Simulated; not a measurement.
# Li2GeSeO6, PBE: a self-consistent calculation at fixed positions

Program: an electronic-structure code (development build), plane waves with its own PAW datasets. The cell is a known structure type with other elements put in, at an estimated volume. It was generated, and needn't be a real material.

## Input

Lengths are in Å, energies in eV and positions fractional. Keys for the starting density, mixing and convergence are left out.

```yaml
crystal:
  lattice:
    - [2.472105, 4.281808, 0.0]
    - [-2.472105, 4.281808, 0.0]
    - [0.0, -2.854539, 4.728796]
  atoms:
    - { symbol: Li, position: [0.30167, 0.30167, 0.90501] }
    - { symbol: Li, position: [0.03233, 0.03233, 0.09699] }
    - { symbol: Ge, position: [0.50701, 0.50701, 0.52103] }
    - { symbol: Se, position: [0.82695, 0.82695, 0.48085] }
    - { symbol: O, position: [0.873, 0.617, 0.725] }
    - { symbol: O, position: [0.235, 0.873, 0.725] }
    - { symbol: O, position: [0.617, 0.235, 0.725] }
    - { symbol: O, position: [0.103, 0.455, 0.275] }
    - { symbol: O, position: [0.717, 0.103, 0.275] }
    - { symbol: O, position: [0.455, 0.717, 0.275] }
kpoints:
  mp_grid: { grid: [5, 5, 4], shift: [0.5, 0.5, 0.0] }
magnetization:
  spin_polarized: false
scf:
  occupations: { method: fermi_dirac }
  lower_state_search: "off"
hamiltonian:
  pseudopotentials: { kind: paw }
  xc: pbe
basis:
  ecutwfc: 420
```

## Result

- Free energy: -13576.8084 eV per cell, -1357.6808 eV per atom (its zero depends on the PAW datasets)
- Energy extrapolated to zero smearing: -13576.8084 eV per cell
- Valence electrons: 72
- k-points at the start of the run: 51
- Spin: not polarised

Electrons near each atom are the smooth valence density's integral over a sphere (radii in Å: Li 1.40, Ge 1.40, Se 1.40, O 0.95). The spheres may overlap, only waves up to 11 Å⁻¹ are summed, and the values aren't ionic charges.

| Atom | Electrons |
|---|---|
| Li 1 | 3.15 |
| Li 2 | 3.20 |
| Ge 3 | 14.64 |
| Se 4 | 16.29 |
| O 5 | 5.72 |
| O 6 | 5.72 |
| O 7 | 5.72 |
| O 8 | 5.71 |
| O 9 | 5.71 |
| O 10 | 5.71 |

Long-wave Fourier components of the smooth valence density, as its integral over the cell times exp(-iG·r), in electrons:

| h k l | d, Å | Re | Im |
|---|---|---|---|
| 0 0 1 | 4.729 | -25.6 | -0.04 |
| 1 0 0 | 4.099 | -5.37 | 11.4 |
| 0 1 0 | 4.099 | -5.37 | 11.4 |
| 1 1 -1 | 4.099 | -5.37 | -11.4 |
| 1 0 -1 | 3.666 | 5.68 | -11.5 |
| 0 1 -1 | 3.666 | 5.68 | -11.5 |
| 1 1 0 | 3.666 | 5.68 | 11.5 |
| 0 1 1 | 2.731 | 6.08 | -12.4 |
| 1 0 1 | 2.731 | 6.08 | -12.4 |
| 1 1 -2 | 2.731 | 6.08 | 12.4 |
| 1 -1 0 | 2.472 | 10.1 | 0.08 |
| 2 1 -1 | 2.472 | 10.1 | -0.08 |
| 1 2 -1 | 2.472 | 10.1 | 0.08 |
| 0 1 -2 | 2.365 | -2.20 | 5.01 |

This state isn't known to be the ground state.
